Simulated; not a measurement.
# IrBaO3, r2SCAN with spin-orbit coupling: a self-consistent calculation at fixed positions

Program: an electronic-structure code (development build), plane waves with its own PAW datasets. The cell matches entry 2002425 of the Crystallography Open Database, at 0.997 times its volume per atom.

## Input

Lengths are in Å, energies in eV and positions fractional. Keys for the starting density, mixing and convergence are left out.

```yaml
crystal:
  lattice:
    - [4.096237, 0.0, 0.0]
    - [0.0, 4.096237, 0.0]
    - [0.0, 0.0, 4.096237]
  atoms:
    - { symbol: Ir, position: [0.0, 0.0, 0.0], spin: 1, spin_axis: [0.0, 0.0, 1.0] }
    - { symbol: Ba, position: [0.5, 0.5, 0.5] }
    - { symbol: O, position: [0.5, 0.0, 0.0] }
    - { symbol: O, position: [0.0, 0.5, 0.0] }
    - { symbol: O, position: [0.0, 0.0, 0.5] }
kpoints:
  mp_grid: { grid: [5, 5, 5], shift: [0.5, 0.5, 0.5] }
magnetization:
  noncollinear: true
  spin_orbit: true
scf:
  occupations: { method: fermi_dirac }
hamiltonian:
  pseudopotentials: { kind: paw_fr }
  xc: r2scan
basis:
  ecutwfc: 500
```

## Result

- Free energy: -19581.5688 eV per cell, -3916.3138 eV per atom (its zero depends on the PAW datasets)
- Energy extrapolated to zero smearing: -19581.5255 eV per cell
- Valence electrons: 45
- k-points at the start of the run: 18
- Spin: spinor wavefunctions, with every site's spin moment under 0.01 μB

Electrons near each atom are the smooth valence density's integral over a sphere (radii in Å: Ir 1.40, Ba 1.40, O 0.95). The spheres may overlap, only waves up to 11 Å⁻¹ are summed, and the values aren't ionic charges.

| Atom | Electrons |
|---|---|
| Ir 1 | 16.10 |
| Ba 2 | 7.38 |
| O 3 | 5.71 |
| O 4 | 5.71 |
| O 5 | 5.71 |

Long-wave Fourier components of the smooth valence density, as its integral over the cell times exp(-iG·r), in electrons:

| h k l | d, Å | Re | Im |
|---|---|---|---|
| 0 0 1 | 4.096 | 12.1 | 0.00 |
| 0 1 0 | 4.096 | 12.1 | 0.00 |
| 1 0 0 | 4.096 | 12.1 | 0.00 |
| 0 1 1 | 2.897 | 8.19 | 0.00 |
| 0 1 -1 | 2.897 | 8.19 | 0.00 |
| 1 0 1 | 2.897 | 8.19 | 0.00 |
| 1 0 -1 | 2.897 | 8.19 | 0.00 |
| 1 1 0 | 2.897 | 8.19 | 0.00 |
| 1 -1 0 | 2.897 | 8.19 | 0.00 |
| 1 1 1 | 2.365 | -5.55 | 0.00 |
| 1 1 -1 | 2.365 | -5.55 | 0.00 |
| 1 -1 1 | 2.365 | -5.55 | 0.00 |
| 1 -1 -1 | 2.365 | -5.55 | 0.00 |
| 0 0 2 | 2.048 | 16.3 | 0.00 |

This state isn't known to be the ground state.
